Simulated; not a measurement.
# LaPd2Si2, PBE: a self-consistent calculation at fixed positions

Program: an electronic-structure code (development build), plane waves with its own PAW datasets. The cell is a crystal's, with a point defect. It was generated, and needn't be a real material.

## Input

Lengths are in Å, energies in eV and positions fractional. Keys for the starting density, mixing and convergence are left out.

```yaml
crystal:
  lattice:
    - [0.016984, 4.162464, -0.012727]
    - [4.231919, 0.016984, 0.015649]
    - [2.106086, 2.10466, -4.838281]
  atoms:
    - { symbol: La, position: [0.989698, 0.020348, 0.98666] }
    - { symbol: Pd, position: [0.389552, 0.393947, 0.232] }
    - { symbol: Si, position: [0.607557, 0.614807, 0.776291] }
    - { symbol: Pd, position: [0.769993, 0.257875, 0.493596] }
    - { symbol: Si, position: [0.25974, 0.742709, 0.503282] }
kpoints:
  mp_grid: { grid: [5, 5, 4], shift: [0.5, 0.5, 0.5] }
magnetization:
  spin_polarized: false
scf:
  occupations: { method: fermi_dirac }
  lower_state_search: "off"
hamiltonian:
  pseudopotentials: { kind: paw }
  xc: pbe
basis:
  ecutwfc: 420
```

## Result

- Free energy: -21470.2324 eV per cell, -4294.0465 eV per atom (its zero depends on the PAW datasets)
- Energy extrapolated to zero smearing: -21470.1909 eV per cell
- Valence electrons: 55
- k-points at the start of the run: 50
- Spin: not polarised

Electrons near each atom are the smooth valence density's integral over a sphere (radii in Å: La 1.40, Pd 1.40, Si 1.40). The spheres may overlap, only waves up to 11 Å⁻¹ are summed, and the values aren't ionic charges.

| Atom | Electrons |
|---|---|
| La 1 | 8.31 |
| Pd 2 | 17.86 |
| Si 3 | 3.84 |
| Pd 4 | 17.64 |
| Si 5 | 3.54 |

Long-wave Fourier components of the smooth valence density, as the integral over the cell of the density times exp(-iG·r), in electrons:

| h k l | d, Å | Re | Im |
|---|---|---|---|
| 0 0 1 | 4.840 | -8.22 | -12.5 |
| 0 1 0 | 3.888 | -7.26 | -19.9 |
| 0 1 1 | 3.867 | -5.16 | 20.2 |
| 1 0 1 | 3.832 | -6.65 | -2.70 |
| 1 0 0 | 3.815 | -4.69 | 4.49 |
| 1 1 1 | 2.980 | 3.92 | 0.57 |
| 1 -1 0 | 2.955 | 3.77 | 2.11 |
| 0 1 -1 | 2.575 | 9.40 | 0.81 |
| 1 0 2 | 2.558 | 9.60 | 17.7 |
| 0 1 2 | 2.557 | 9.75 | -2.07 |
| 1 0 -1 | 2.542 | 6.97 | -17.3 |
| 1 1 0 | 2.538 | 15.5 | 7.27 |
| 1 1 2 | 2.536 | 13.6 | -10.1 |
| 1 -1 1 | 2.533 | 14.8 | -8.99 |

This state isn't known to be the ground state.
